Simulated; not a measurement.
# La6Sb2O6, a composed functional: a self-consistent calculation at fixed positions

Program: an electronic-structure code (development build), plane waves with its own PAW datasets. The cell is a slab in vacuum. It was generated, and needn't be a real material.

## Input

Lengths are in Å, energies in eV and positions fractional. Keys for the starting density, mixing and convergence are left out.

```yaml
crystal:
  lattice:
    - [4.164989, 0.0, 0.0]
    - [1.952808, -11.097984, 0.0]
    - [0.0, 0.0, 19.361331]
  atoms:
    - { symbol: La, position: [0.592945, 0.543682, 0.017044] }
    - { symbol: La, position: [0.140742, 0.416984, 0.169229] }
    - { symbol: La, position: [0.331251, 0.07799, 0.222549] }
    - { symbol: La, position: [0.941705, 0.842956, 0.332192] }
    - { symbol: La, position: [0.985913, 0.758523, 0.131767] }
    - { symbol: La, position: [0.766311, 0.186714, 0.049114] }
    - { symbol: Sb, position: [0.743022, 0.260486, 0.301973] }
    - { symbol: Sb, position: [0.553827, 0.637546, 0.250449] }
    - { symbol: O, position: [0.134131, 0.578371, 0.086057] }
    - { symbol: O, position: [0.65335, 0.402388, 0.099657] }
    - { symbol: O, position: [0.26921, 0.184944, 0.118056] }
    - { symbol: O, position: [0.464696, 0.793429, 0.071637] }
    - { symbol: O, position: [0.876423, 0.953989, 0.211918] }
    - { symbol: O, position: [0.379908, 0.938866, 0.338078] }
kpoints:
  mp_grid: { grid: [5, 2, 1], shift: [0.0, 0.0, 0.0] }
magnetization:
  spin_polarized: false
scf:
  occupations: { method: gaussian, width: 0.0942 }
  lower_state_search: "off"
hamiltonian:
  pseudopotentials: { kind: paw }
  xc: { exchange: r2scan, correlation: pbesol }
basis:
  ecutwfc: 500
```

## Result

- Free energy: -54103.5554 eV per cell, -3864.5397 eV per atom (its zero depends on the PAW datasets)
- Energy extrapolated to zero smearing: -54103.5284 eV per cell
- Valence electrons: 132
- k-points at the start of the run: 6
- Spin: not polarised

Electrons near each atom are the smooth valence density's integral over a sphere (radii in Å: La 1.40, Sb 1.40, O 0.95). The spheres may overlap, only waves up to 11 Å⁻¹ are summed, and the values aren't ionic charges.

| Atom | Electrons |
|---|---|
| La 1 | 8.18 |
| La 2 | 8.09 |
| La 3 | 8.15 |
| La 4 | 8.15 |
| La 5 | 8.25 |
| La 6 | 8.07 |
| Sb 7 | 13.00 |
| Sb 8 | 13.12 |
| O 9 | 5.77 |
| O 10 | 5.72 |
| O 11 | 5.68 |
| O 12 | 5.59 |
| O 13 | 5.63 |
| O 14 | 5.65 |

Long-wave Fourier components of the smooth valence density, as its integral over the cell times exp(-iG·r), in electrons:

| h k l | d, Å | Re | Im |
|---|---|---|---|
| 0 0 1 | 19.361 | 42.8 | -94.4 |
| 0 1 0 | 11.098 | -4.89 | 2.05 |
| 0 0 2 | 9.681 | -27.5 | -30.7 |
| 0 1 1 | 9.628 | -14.8 | -4.85 |
| 0 1 -1 | 9.628 | -19.4 | 1.33 |
| 0 1 2 | 7.295 | -13.2 | 13.1 |
| 0 1 -2 | 7.295 | -11.0 | -16.2 |
| 0 0 3 | 6.454 | 11.0 | -3.63 |
| 0 1 3 | 5.579 | 3.62 | 6.25 |
| 0 1 -3 | 5.579 | 3.22 | -6.90 |
| 0 2 0 | 5.549 | -11.0 | -5.17 |
| 0 2 1 | 5.334 | -1.63 | -1.91 |
| 0 2 -1 | 5.334 | 1.10 | -20.2 |
| 0 0 4 | 4.840 | 1.47 | -29.9 |

This state isn't known to be the ground state.
